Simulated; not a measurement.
# La2Cu2Si2, HSE06: a self-consistent calculation at fixed positions

Program: an electronic-structure code (development build), plane waves with its own PAW datasets. The cell matches entry 1542213 of the Crystallography Open Database, at 0.972 times its volume per atom.

## Input

Lengths are in Å, energies in eV and positions fractional. Keys for the starting density, mixing and convergence are left out.

```yaml
crystal:
  lattice:
    - [4.224929, 0.0, 0.0]
    - [-2.112465, 3.658898, 0.0]
    - [0.0, 0.0, 8.077391]
  atoms:
    - { symbol: La, position: [0.0, 0.0, 0.0] }
    - { symbol: La, position: [0.0, 0.0, 0.5] }
    - { symbol: Cu, position: [0.3333, 0.6667, 0.25] }
    - { symbol: Cu, position: [0.6666, 0.3333, 0.75] }
    - { symbol: Si, position: [0.3333, 0.6667, 0.75] }
    - { symbol: Si, position: [0.6666, 0.3333, 0.25] }
kpoints:
  mp_grid: { grid: [3, 3, 1], shift: [0, 0, 0] }
magnetization:
  spin_polarized: false
scf:
  occupations: { method: methfessel_paxton, width: 0.0698 }
hamiltonian:
  pseudopotentials: { kind: paw }
  xc: hse06
basis:
  ecutwfc: 420
```

## Result

The hybrid ran on the mesh above. Its free energy and density were then corrected to a 5×5×3 mesh, by adding the change that a PBE run showed between the two meshes.

- Free energy: -27033.9715 eV per cell, -4505.6619 eV per atom (its zero depends on the PAW datasets)
- Valence electrons: 68
- k-points at the start of the run: 4
- Spin: not polarised

Electrons near each atom are the smooth valence density's integral over a sphere (radii in Å: La 1.40, Cu 1.40, Si 1.40). The spheres may overlap, only waves up to 11 Å⁻¹ are summed, and the values aren't ionic charges.

| Atom | Electrons |
|---|---|
| La 1 | 8.21 |
| La 2 | 8.21 |
| Cu 3 | 18.70 |
| Cu 4 | 18.70 |
| Si 5 | 3.47 |
| Si 6 | 3.47 |

Long-wave Fourier components of the smooth valence density, as its integral over the cell times exp(-iG·r), in electrons:

| h k l | d, Å | Re | Im |
|---|---|---|---|
| 0 0 2 | 4.039 | -24.8 | 0.00 |
| 0 1 0 | 3.659 | -6.95 | 0.00 |
| 1 0 0 | 3.659 | -6.94 | -0.01 |
| 1 -1 0 | 3.659 | -6.94 | -0.01 |
| 0 1 1 | 3.333 | 23.9 | 0.00 |
| 0 1 -1 | 3.333 | -23.9 | 0.00 |
| 1 0 1 | 3.333 | -23.9 | -0.01 |
| 1 0 -1 | 3.333 | 23.9 | 0.01 |
| 1 -1 1 | 3.333 | 23.9 | 0.01 |
| 1 -1 -1 | 3.333 | -23.9 | -0.01 |
| 0 1 2 | 2.712 | 21.1 | 0.00 |
| 0 1 -2 | 2.712 | 21.1 | 0.00 |
| 1 0 2 | 2.712 | 21.2 | 0.00 |
| 1 0 -2 | 2.712 | 21.2 | 0.00 |

This state isn't known to be the ground state.
